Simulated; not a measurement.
# Cu2Ge2Ni, a composed functional: a self-consistent calculation at fixed positions

Program: an electronic-structure code (development build), plane waves with its own PAW datasets. The cell is a known structure type with other elements put in, then strained and with its atoms displaced. It was generated, and needn't be a real material.

## Input

Lengths are in Å, energies in eV and positions fractional. Keys for the starting density, mixing and convergence are left out.

```yaml
crystal:
  lattice:
    - [0.000387, 3.833933, -0.077293]
    - [4.008773, 0.000387, 0.067246]
    - [1.919708, 2.014714, -4.947605]
  atoms:
    - { symbol: Cu, position: [0.743126, 0.237381, 0.490833] }
    - { symbol: Cu, position: [0.307489, 0.77911, 0.435545] }
    - { symbol: Ge, position: [0.411766, 0.433391, 0.222967] }
    - { symbol: Ge, position: [0.573784, 0.560044, 0.82151] }
    - { symbol: Ni, position: [0.996127, 0.946234, 0.011212] }
kpoints:
  mp_grid: { grid: [3, 3, 2], shift: [0, 0, 0] }
magnetization:
  spin_polarized: false
scf:
  occupations: { method: fermi_dirac }
hamiltonian:
  pseudopotentials: { kind: paw }
  xc:
    exchange: pbe
    correlation: pbe
    exx: { coeff: 0.269, omega: 0.114 }
basis:
  ecutwfc: 420
```

## Result

The hybrid ran on the mesh above. Its free energy and density were then corrected to a 5×5×4 mesh, by adding the change that a PBE run showed between the two meshes.

- Free energy: -27674.1402 eV per cell, -5534.8280 eV per atom (its zero depends on the PAW datasets)
- Valence electrons: 84
- k-points at the start of the run: 10
- Spin: not polarised

Electrons near each atom are the smooth valence density's integral over a sphere (radii in Å: Cu 1.40, Ge 1.40, Ni 1.38). The spheres may overlap, only waves up to 11 Å⁻¹ are summed, and the values aren't ionic charges.

| Atom | Electrons |
|---|---|
| Cu 1 | 18.68 |
| Cu 2 | 18.85 |
| Ge 3 | 13.89 |
| Ge 4 | 13.29 |
| Ni 5 | 17.24 |

Long-wave Fourier components of the smooth valence density, as its integral over the cell times exp(-iG·r), in electrons:

| h k l | d, Å | Re | Im |
|---|---|---|---|
| 0 0 1 | 4.938 | -9.42 | -9.89 |
| 0 1 0 | 3.758 | -1.69 | 4.36 |
| 0 1 1 | 3.670 | 1.86 | 5.87 |
| 1 0 1 | 3.621 | 0.18 | 0.87 |
| 1 0 0 | 3.525 | -9.89 | 0.51 |
| 1 1 1 | 2.771 | 2.11 | 1.94 |
| 1 -1 0 | 2.768 | 2.98 | -0.61 |
| 0 1 -1 | 2.587 | 5.27 | 7.55 |
| 1 0 2 | 2.548 | 23.4 | -2.00 |
| 0 1 2 | 2.502 | 15.5 | -2.16 |
| 1 -1 1 | 2.470 | 44.4 | -2.21 |
| 0 0 2 | 2.469 | 21.1 | 13.2 |
| 1 0 -1 | 2.449 | 24.4 | -1.94 |
| 1 1 2 | 2.422 | 36.4 | 9.38 |

This state isn't known to be the ground state.
